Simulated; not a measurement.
# Co2Br8, r2SCAN: a self-consistent calculation at fixed positions

Program: an electronic-structure code (development build), plane waves with its own PAW datasets. The cell is a known structure type with other elements put in, at an estimated volume. It was generated, and needn't be a real material.

## Input

Lengths are in Å, energies in eV and positions fractional. Keys for the starting density, mixing and convergence are left out.

```yaml
crystal:
  lattice:
    - [-4.206911, 4.206911, 3.707492]
    - [4.206911, -4.206911, 3.707492]
    - [4.206911, 4.206911, -3.707492]
  atoms:
    - { symbol: Co, position: [0.125, 0.875, 0.25] }
    - { symbol: Co, position: [0.875, 0.125, 0.75] }
    - { symbol: Br, position: [0.356, 0.795, 0.561] }
    - { symbol: Br, position: [0.795, 0.734, 0.439] }
    - { symbol: Br, position: [0.734, 0.795, 0.939] }
    - { symbol: Br, position: [0.795, 0.356, 0.061] }
    - { symbol: Br, position: [0.644, 0.205, 0.439] }
    - { symbol: Br, position: [0.205, 0.644, 0.939] }
    - { symbol: Br, position: [0.266, 0.205, 0.061] }
    - { symbol: Br, position: [0.205, 0.266, 0.561] }
kpoints:
  mp_grid: { grid: [3, 3, 3], shift: [0.0, 0.0, 0.0] }
magnetization:
  spin_polarized: false
scf:
  occupations: { method: fermi_dirac }
  lower_state_search: "off"
hamiltonian:
  pseudopotentials: { kind: paw }
  xc: r2scan
basis:
  ecutwfc: 500
```

## Result

- Free energy: -32603.1632 eV per cell, -3260.3163 eV per atom (its zero depends on the PAW datasets)
- Energy extrapolated to zero smearing: -32602.9257 eV per cell
- Valence electrons: 90
- k-points at the start of the run: 6
- Spin: not polarised

Electrons near each atom are the smooth valence density's integral over a sphere (radii in Å: Co 1.39, Br 1.40). The spheres may overlap, only waves up to 11 Å⁻¹ are summed, and the values aren't ionic charges.

| Atom | Electrons |
|---|---|
| Co 1 | 15.88 |
| Co 2 | 15.88 |
| Br 3 | 5.90 |
| Br 4 | 5.90 |
| Br 5 | 5.90 |
| Br 6 | 5.90 |
| Br 7 | 5.90 |
| Br 8 | 5.90 |
| Br 9 | 5.90 |
| Br 10 | 5.90 |

Long-wave Fourier components of the smooth valence density, as its integral over the cell times exp(-iG·r), in electrons:

| h k l | d, Å | Re | Im |
|---|---|---|---|
| 0 1 0 | 5.563 | 19.8 | 0.00 |
| 0 1 -1 | 5.563 | -19.8 | 0.00 |
| 1 0 0 | 5.563 | 19.8 | 0.00 |
| 1 0 -1 | 5.563 | 19.8 | 0.00 |
| 1 -1 1 | 4.207 | -32.9 | 0.00 |
| 1 -1 -1 | 4.207 | 32.9 | 0.00 |
| 0 1 1 | 3.356 | 11.0 | 0.00 |
| 0 1 -2 | 3.356 | -11.0 | 0.00 |
| 1 0 1 | 3.356 | -11.0 | 0.00 |
| 1 0 -2 | 3.356 | -11.0 | 0.00 |
| 1 -2 0 | 3.356 | -11.0 | 0.00 |
| 1 -2 1 | 3.356 | -11.0 | 0.00 |
| 2 -1 0 | 3.356 | -11.0 | 0.00 |
| 2 -1 -1 | 3.356 | 11.0 | 0.00 |

This state isn't known to be the ground state.
